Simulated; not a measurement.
# PdCs2Br6, r2SCAN: a self-consistent calculation at fixed positions

Program: an electronic-structure code (development build), plane waves with its own PAW datasets. The cell is a known structure type with other elements put in, at an estimated volume. It was generated, and needn't be a real material.

## Input

Lengths are in Å, energies in eV and positions fractional. Keys for the starting density, mixing and convergence are left out.

```yaml
crystal:
  lattice:
    - [-4.17107, 4.17107, 4.288493]
    - [4.17107, -4.17107, 4.288493]
    - [4.17107, 4.17107, -4.288493]
  atoms:
    - { symbol: Pd, position: [0.0, 0.0, 0.0] }
    - { symbol: Cs, position: [0.75, 0.25, 0.5] }
    - { symbol: Cs, position: [0.25, 0.75, 0.5] }
    - { symbol: Br, position: [0.79379, 0.79379, 0.58758] }
    - { symbol: Br, position: [0.79379, 0.20621, 0.0] }
    - { symbol: Br, position: [0.20621, 0.20621, 0.41242] }
    - { symbol: Br, position: [0.20621, 0.79379, 0.0] }
    - { symbol: Br, position: [0.65006, 0.65006, 0.0] }
    - { symbol: Br, position: [0.34994, 0.34994, 0.0] }
kpoints:
  mp_grid: { grid: [3, 3, 3], shift: [0.5, 0.5, 0.5] }
magnetization:
  spin_polarized: false
scf:
  occupations: { method: fermi_dirac }
  lower_state_search: "off"
hamiltonian:
  pseudopotentials: { kind: paw }
  xc: r2scan
basis:
  ecutwfc: 500
```

## Result

- Free energy: -35124.7872 eV per cell, -3902.7541 eV per atom (its zero depends on the PAW datasets)
- Energy extrapolated to zero smearing: -35124.7776 eV per cell
- Valence electrons: 78
- k-points at the start of the run: 6
- Spin: not polarised

Electrons near each atom are the smooth valence density's integral over a sphere (radii in Å: Pd 1.40, Cs 1.40, Br 1.40). The spheres may overlap, only waves up to 11 Å⁻¹ are summed, and the values aren't ionic charges.

| Atom | Electrons |
|---|---|
| Pd 1 | 17.32 |
| Cs 2 | 6.69 |
| Cs 3 | 6.69 |
| Br 4 | 6.13 |
| Br 5 | 6.13 |
| Br 6 | 6.13 |
| Br 7 | 6.13 |
| Br 8 | 5.93 |
| Br 9 | 5.93 |

Long-wave Fourier components of the smooth valence density, as the integral over the cell of the density times exp(-iG·r), in electrons:

| h k l | d, Å | Re | Im |
|---|---|---|---|
| 0 1 0 | 5.980 | 15.4 | 0.00 |
| 0 1 -1 | 5.980 | 15.4 | 0.00 |
| 1 0 0 | 5.980 | 15.4 | 0.00 |
| 1 0 -1 | 5.980 | 15.4 | 0.00 |
| 1 -1 0 | 5.899 | 15.6 | 0.00 |
| 0 0 1 | 5.899 | 15.6 | 0.00 |
| 1 1 -1 | 4.288 | 19.5 | 0.00 |
| 1 -1 1 | 4.171 | 17.2 | 0.00 |
| 1 -1 -1 | 4.171 | 17.2 | 0.00 |
| 0 2 -1 | 3.469 | 19.2 | 0.00 |
| 1 1 0 | 3.469 | 19.2 | 0.00 |
| 1 1 -2 | 3.469 | 19.2 | 0.00 |
| 2 0 -1 | 3.469 | 19.2 | 0.00 |
| 0 1 1 | 3.421 | 5.25 | 0.00 |

This state isn't known to be the ground state.
